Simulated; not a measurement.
# PbCu6O8, PBE: a self-consistent calculation at fixed positions

Program: an electronic-structure code (development build), plane waves with its own PAW datasets. The cell is strained, with displaced atoms. It was generated, and needn't be a real material.

## Input

Lengths are in Å, energies in eV and positions fractional. Keys for the starting density, mixing and convergence are left out.

```yaml
crystal:
  lattice:
    - [-0.016756, 4.606305, 4.83409]
    - [4.746365, 0.093523, 4.723811]
    - [4.870471, 4.620132, -0.030584]
  atoms:
    - { symbol: Pb, position: [0.984544, 0.98362, 0.031538] }
    - { symbol: Cu, position: [0.021732, 0.972118, 0.508855] }
    - { symbol: Cu, position: [0.467907, 0.508204, 0.027506] }
    - { symbol: Cu, position: [0.474251, 0.014506, 0.993563] }
    - { symbol: Cu, position: [0.991604, 0.501015, 0.486562] }
    - { symbol: Cu, position: [0.520867, 0.973111, 0.521306] }
    - { symbol: Cu, position: [0.994495, 0.476607, 0.017093] }
    - { symbol: O, position: [0.111452, 0.182056, 0.163785] }
    - { symbol: O, position: [0.416816, 0.863205, 0.883471] }
    - { symbol: O, position: [0.146507, 0.159432, 0.555963] }
    - { symbol: O, position: [0.869446, 0.420087, 0.871661] }
    - { symbol: O, position: [0.58604, 0.204092, 0.120197] }
    - { symbol: O, position: [0.819014, 0.849738, 0.9006] }
    - { symbol: O, position: [0.129387, 0.592407, 0.100204] }
    - { symbol: O, position: [0.857141, 0.853509, 0.441302] }
kpoints:
  mp_grid: { grid: [4, 4, 3], shift: [0.5, 0.5, 0.5] }
magnetization:
  spin_polarized: false
scf:
  occupations: { method: fermi_dirac }
  lower_state_search: "off"
hamiltonian:
  pseudopotentials: { kind: paw }
  xc: pbe
basis:
  ecutwfc: 420
```

## Result

- Free energy: -56182.7836 eV per cell, -3745.5189 eV per atom (its zero depends on the PAW datasets)
- Energy extrapolated to zero smearing: -56182.6600 eV per cell
- Valence electrons: 176
- k-points at the start of the run: 24
- Spin: not polarised

Electrons near each atom are the smooth valence density's integral over a sphere (radii in Å: Pb 1.40, Cu 1.40, O 0.95). The spheres may overlap, only waves up to 11 Å⁻¹ are summed, and the values aren't ionic charges.

| Atom | Electrons |
|---|---|
| Pb 1 | 12.02 |
| Cu 2 | 18.66 |
| Cu 3 | 19.77 |
| Cu 4 | 18.98 |
| Cu 5 | 18.85 |
| Cu 6 | 18.74 |
| Cu 7 | 20.34 |
| O 8 | 5.79 |
| O 9 | 5.67 |
| O 10 | 5.59 |
| O 11 | 5.58 |
| O 12 | 5.74 |
| O 13 | 5.59 |
| O 14 | 5.69 |
| O 15 | 5.68 |

Long-wave Fourier components of the smooth valence density, as the integral over the cell of the density times exp(-iG·r), in electrons:

| h k l | d, Å | Re | Im |
|---|---|---|---|
| 0 0 1 | 5.513 | 24.2 | -5.42 |
| 1 0 0 | 5.492 | 23.1 | -2.22 |
| 1 1 1 | 5.473 | 20.5 | -3.58 |
| 0 1 0 | 5.327 | 18.3 | 2.31 |
| 0 1 1 | 4.814 | -34.3 | 1.42 |
| 1 1 0 | 4.792 | -32.5 | -0.74 |
| 1 0 1 | 4.565 | -30.8 | -9.31 |
| 1 0 -1 | 3.448 | -20.8 | 2.16 |
| 1 1 2 | 3.352 | -19.7 | -5.58 |
| 1 2 1 | 3.347 | -19.8 | -1.71 |
| 2 1 1 | 3.335 | -20.0 | 10.1 |
| 0 1 -1 | 3.277 | -19.7 | -13.7 |
| 1 -1 0 | 3.275 | -20.4 | 1.75 |
| 0 1 2 | 2.925 | -3.25 | 7.49 |

This state isn't known to be the ground state.
